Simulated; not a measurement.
# O, r2SCAN: a self-consistent calculation at fixed positions

Program: an electronic-structure code (development build), plane waves with its own PAW datasets. The system is an isolated atom, molecule or cluster in a periodic box.

## Input

Lengths are in Å, energies in eV and positions fractional. Keys for the starting density, mixing and convergence are left out.

```yaml
crystal:
  lattice:
    - [8.742949, 0.0, 0.0]
    - [0.0, 8.860222, 0.0]
    - [0.0, 0.0, 9.747747]
  atoms:
    - { symbol: O, position: [0.592108, 0.163123, 0.060621] }
kpoints:
  mp_grid: { grid: [1, 1, 1], shift: [0.0, 0.0, 0.0] }
magnetization:
  spin_polarized: false
scf:
  occupations: { method: fermi_dirac }
  lower_state_search: "off"
hamiltonian:
  pseudopotentials: { kind: paw }
  xc: r2scan
basis:
  ecutwfc: 500
```

## Result

- Free energy: -560.6441 eV per cell, -560.6441 eV per atom (its zero depends on the PAW datasets)
- Energy extrapolated to zero smearing: -560.4532 eV per cell
- Valence electrons: 6
- k-points at the start of the run: 1
- Spin: not polarised

Electrons near each atom are the smooth valence density's integral over a sphere (radii in Å: O 0.95). The spheres may overlap, only waves up to 11 Å⁻¹ are summed, and the values aren't ionic charges.

| Atom | Electrons |
|---|---|
| O 1 | 5.02 |

Long-wave Fourier components of the smooth valence density, as its integral over the cell times exp(-iG·r), in electrons:

| h k l | d, Å | Re | Im |
|---|---|---|---|
| 0 0 1 | 9.748 | 5.37 | -2.15 |
| 0 1 0 | 8.860 | 2.98 | -4.90 |
| 1 0 0 | 8.743 | -4.80 | 3.13 |
| 0 1 1 | 6.556 | 0.91 | -5.46 |
| 0 1 -1 | 6.556 | 4.42 | -3.32 |
| 1 0 1 | 6.508 | -3.17 | 4.53 |
| 1 0 -1 | 6.508 | -5.42 | 1.09 |
| 1 1 0 | 6.223 | 0.18 | 5.48 |
| 1 -1 0 | 6.223 | -4.95 | -2.37 |
| 1 1 1 | 5.245 | 2.13 | 4.85 |
| 1 1 -1 | 5.245 | -1.81 | 4.98 |
| 1 -1 1 | 5.245 | -5.28 | -0.35 |
| 1 -1 -1 | 5.245 | -3.59 | -3.90 |
| 0 0 2 | 4.874 | 3.76 | -3.59 |

This state isn't known to be the ground state.
